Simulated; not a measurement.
# CdN, a composed functional: a self-consistent calculation at fixed positions

Program: an electronic-structure code (development build), plane waves with its own PAW datasets. The cell is a known structure type with other elements put in, at an estimated volume. It was generated, and needn't be a real material.

## Input

Lengths are in Å, energies in eV and positions fractional. Keys for the starting density, mixing and convergence are left out.

```yaml
crystal:
  lattice:
    - [0.0, 2.416823, 2.416823]
    - [2.416823, 0.0, 2.416823]
    - [2.416823, 2.416823, 0.0]
  atoms:
    - { symbol: Cd, position: [0.0, 0.0, 0.0] }
    - { symbol: "N", position: [0.5, 0.5, 0.5] }
kpoints:
  mp_grid: { grid: [4, 4, 4], shift: [0, 0, 0] }
magnetization:
  spin_polarized: false
scf:
  occupations: { method: fermi_dirac }
hamiltonian:
  pseudopotentials: { kind: paw }
  xc:
    exchange: hjs_pbesol
    correlation: pbesol
    exx: { coeff: 0.3, omega: 0.23 }
basis:
  ecutwfc: 420
```

## Result

The hybrid ran on the mesh above. Its free energy and density were then corrected to a 6×6×6 mesh, by adding the change that a PBEsol run showed between the two meshes.

- Free energy: -8589.0790 eV per cell, -4294.5395 eV per atom (its zero depends on the PAW datasets)
- Valence electrons: 25
- k-points at the start of the run: 8
- Spin: not polarised

Electrons near each atom are the smooth valence density's integral over a sphere (radii in Å: Cd 1.40, N 1.02). The spheres may overlap, only waves up to 11 Å⁻¹ are summed, and the values aren't ionic charges.

| Atom | Electrons |
|---|---|
| Cd 1 | 18.70 |
| N 2 | 4.52 |

Long-wave Fourier components of the smooth valence density, as its integral over the cell times exp(-iG·r), in electrons:

| h k l | d, Å | Re | Im |
|---|---|---|---|
| 0 0 1 | 2.791 | 9.65 | 0.00 |
| 0 1 0 | 2.791 | 9.65 | 0.00 |
| 1 0 0 | 2.791 | 9.65 | 0.00 |
| 1 1 1 | 2.791 | 9.65 | 0.00 |
| 0 1 1 | 2.417 | 14.0 | 0.00 |
| 1 0 1 | 2.417 | 14.0 | 0.00 |
| 1 1 0 | 2.417 | 14.0 | 0.00 |
| 0 1 -1 | 1.709 | 8.82 | 0.00 |
| 1 0 -1 | 1.709 | 8.82 | 0.00 |
| 1 1 2 | 1.709 | 8.82 | 0.00 |
| 1 2 1 | 1.709 | 8.82 | 0.00 |
| 1 -1 0 | 1.709 | 8.82 | 0.00 |
| 2 1 1 | 1.709 | 8.82 | 0.00 |
| 0 1 2 | 1.457 | 4.69 | 0.00 |

This state isn't known to be the ground state.
